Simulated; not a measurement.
# Sc9, r2SCAN: a self-consistent calculation at fixed positions

Program: an electronic-structure code (development build), plane waves with its own PAW datasets. The cell is a slab in vacuum. It was generated, and needn't be a real material.

## Input

Lengths are in Å, energies in eV and positions fractional. Keys for the starting density, mixing and convergence are left out.

```yaml
crystal:
  lattice:
    - [3.321064, 0.0, 0.0]
    - [-1.638481, -2.694558, 0.0]
    - [0.0, 0.0, 35.565084]
  atoms:
    - { symbol: Sc, position: [0.161692, 0.907375, 0.035594] }
    - { symbol: Sc, position: [0.379117, 0.483019, 0.118262] }
    - { symbol: Sc, position: [0.70319, 0.210032, 0.183835] }
    - { symbol: Sc, position: [0.870099, 0.870464, 0.261588] }
    - { symbol: Sc, position: [0.067528, 0.436788, 0.339924] }
    - { symbol: Sc, position: [0.452748, 0.225404, 0.410592] }
    - { symbol: Sc, position: [0.792429, 0.80913, 0.484402] }
    - { symbol: Sc, position: [0.973753, 0.503937, 0.568142] }
    - { symbol: Sc, position: [0.287337, 0.220051, 0.644257] }
kpoints:
  mp_grid: { grid: [6, 7, 1], shift: [0.5, 0.5, 0.0] }
magnetization:
  spin_polarized: false
scf:
  occupations: { method: fermi_dirac, width: 0.1004 }
  lower_state_search: "off"
hamiltonian:
  pseudopotentials: { kind: paw }
  xc: r2scan
basis:
  ecutwfc: 500
```

## Result

- Free energy: -19262.7783 eV per cell, -2140.3087 eV per atom (its zero depends on the PAW datasets)
- Energy extrapolated to zero smearing: -19262.5197 eV per cell
- Valence electrons: 99
- k-points at the start of the run: 21
- Spin: not polarised

Electrons near each atom are the smooth valence density's integral over a sphere (radii in Å: Sc 1.40). The spheres may overlap, only waves up to 11 Å⁻¹ are summed, and the values aren't ionic charges.

| Atom | Electrons |
|---|---|
| Sc 1 | 9.37 |
| Sc 2 | 9.54 |
| Sc 3 | 9.57 |
| Sc 4 | 9.45 |
| Sc 5 | 9.50 |
| Sc 6 | 9.53 |
| Sc 7 | 9.45 |
| Sc 8 | 9.42 |
| Sc 9 | 9.42 |

Long-wave Fourier components of the smooth valence density, as its integral over the cell times exp(-iG·r), in electrons:

| h k l | d, Å | Re | Im |
|---|---|---|---|
| 0 0 1 | 35.565 | -20.4 | -33.7 |
| 0 0 2 | 17.782 | 7.81 | -18.8 |
| 0 0 3 | 11.855 | 2.25 | -1.64 |
| 0 0 4 | 8.891 | -8.81 | -3.82 |
| 0 0 5 | 7.113 | 5.74 | -7.65 |
| 0 0 6 | 5.928 | 4.66 | 1.03 |
| 0 0 7 | 5.081 | -0.70 | -5.59 |
| 0 0 8 | 4.446 | 4.02 | -9.90 |
| 0 0 9 | 3.952 | 2.23 | -8.84 |
| 0 0 10 | 3.557 | -9.09 | -0.15 |
| 0 0 11 | 3.233 | -0.40 | -15.3 |
| 0 0 12 | 2.964 | 9.61 | 0.97 |
| 1 0 0 | 2.838 | 6.79 | -2.30 |
| 1 0 1 | 2.829 | 2.01 | -6.58 |

This state isn't known to be the ground state.
